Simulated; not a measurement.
# Pb2Pd2O4, PBE +U with spin-orbit coupling: a self-consistent calculation at fixed positions

Program: an electronic-structure code (development build), plane waves with its own PAW datasets. The cell matches entry 2002191 of the Crystallography Open Database, at 0.981 times its volume per atom.

## Input

Lengths are in Å, energies in eV and positions fractional. Keys for the starting density, mixing and convergence are left out.

```yaml
crystal:
  lattice:
    - [0.0, 0.0, 4.630385]
    - [4.699941, -2.714141, 2.315193]
    - [4.699941, 2.714141, -2.315193]
  atoms:
    - { symbol: Pb, position: [0.0247, 0.75, 0.25] }
    - { symbol: Pb, position: [0.9753, 0.25, 0.75] }
    - { symbol: Pd, position: [0.5, 0.0, 0.5], spin: 1, spin_axis: [0.79653, 0.45998, -0.39237] }
    - { symbol: Pd, position: [0.5, 0.5, 0.0], spin: 1, spin_axis: [0.79653, 0.45998, -0.39237] }
    - { symbol: O, position: [0.0, 0.354, 0.354] }
    - { symbol: O, position: [0.5, 0.146, 0.146] }
    - { symbol: O, position: [0.0, 0.646, 0.646] }
    - { symbol: O, position: [0.5, 0.854, 0.854] }
kpoints:
  mp_grid: { grid: [5, 4, 4], shift: [0.0, 0.0, 0.0] }
magnetization:
  noncollinear: true
  spin_orbit: true
scf:
  occupations: { method: fermi_dirac, width: 0.1391 }
hamiltonian:
  pseudopotentials: { kind: paw_fr }
  xc: pbe
  hubbard:
    projectors: all-electron-ortho-atomic
    sites: [{ species: Pd, l: d, u_eff: 1.28 }]
basis:
  ecutwfc: 420
```

## Result

- Free energy: -40104.6871 eV per cell, -5013.0859 eV per atom (its zero depends on the PAW datasets)
- Energy extrapolated to zero smearing: -40104.6706 eV per cell
- Valence electrons: 88
- k-points at the start of the run: 42
- Spin: spinor wavefunctions, with every site's spin moment under 0.01 μB

Electrons near each atom are the smooth valence density's integral over a sphere (radii in Å: Pb 1.40, Pd 1.40, O 0.95). The spheres may overlap, only waves up to 11 Å⁻¹ are summed, and the values aren't ionic charges.

| Atom | Electrons |
|---|---|
| Pb 1 | 12.04 |
| Pb 2 | 12.04 |
| Pd 3 | 17.56 |
| Pd 4 | 17.56 |
| O 5 | 5.65 |
| O 6 | 5.65 |
| O 7 | 5.65 |
| O 8 | 5.65 |

Eigenvalues of the Hubbard occupation matrices (spin and orbital together):

- Pd 3 4d: 0.51 0.51 0.92 0.92 0.98 0.98 0.98 0.98 0.99 0.99
- Pd 4 4d: 0.51 0.51 0.92 0.92 0.98 0.98 0.98 0.98 0.99 0.99

Long-wave Fourier components of the smooth valence density, as the integral over the cell of the density times exp(-iG·r), in electrons:

| h k l | d, Å | Re | Im |
|---|---|---|---|
| 0 1 1 | 4.700 | -14.3 | 0.00 |
| 1 0 -1 | 4.154 | -9.34 | 0.00 |
| 1 1 0 | 4.154 | -9.34 | 0.00 |
| 1 1 -1 | 3.523 | 8.77 | 0.00 |
| 1 0 0 | 3.523 | -8.77 | 0.00 |
| 1 0 -2 | 2.819 | -35.8 | 0.00 |
| 1 2 0 | 2.819 | -35.8 | 0.00 |
| 1 1 1 | 2.819 | 35.8 | 0.00 |
| 1 -1 -1 | 2.819 | 35.8 | 0.00 |
| 0 1 -1 | 2.714 | -18.3 | 0.00 |
| 1 2 1 | 2.595 | 16.6 | 0.00 |
| 1 -1 -2 | 2.595 | 16.6 | 0.00 |
| 0 0 2 | 2.350 | 3.55 | 0.00 |
| 0 2 0 | 2.350 | 3.55 | 0.00 |

This state isn't known to be the ground state.
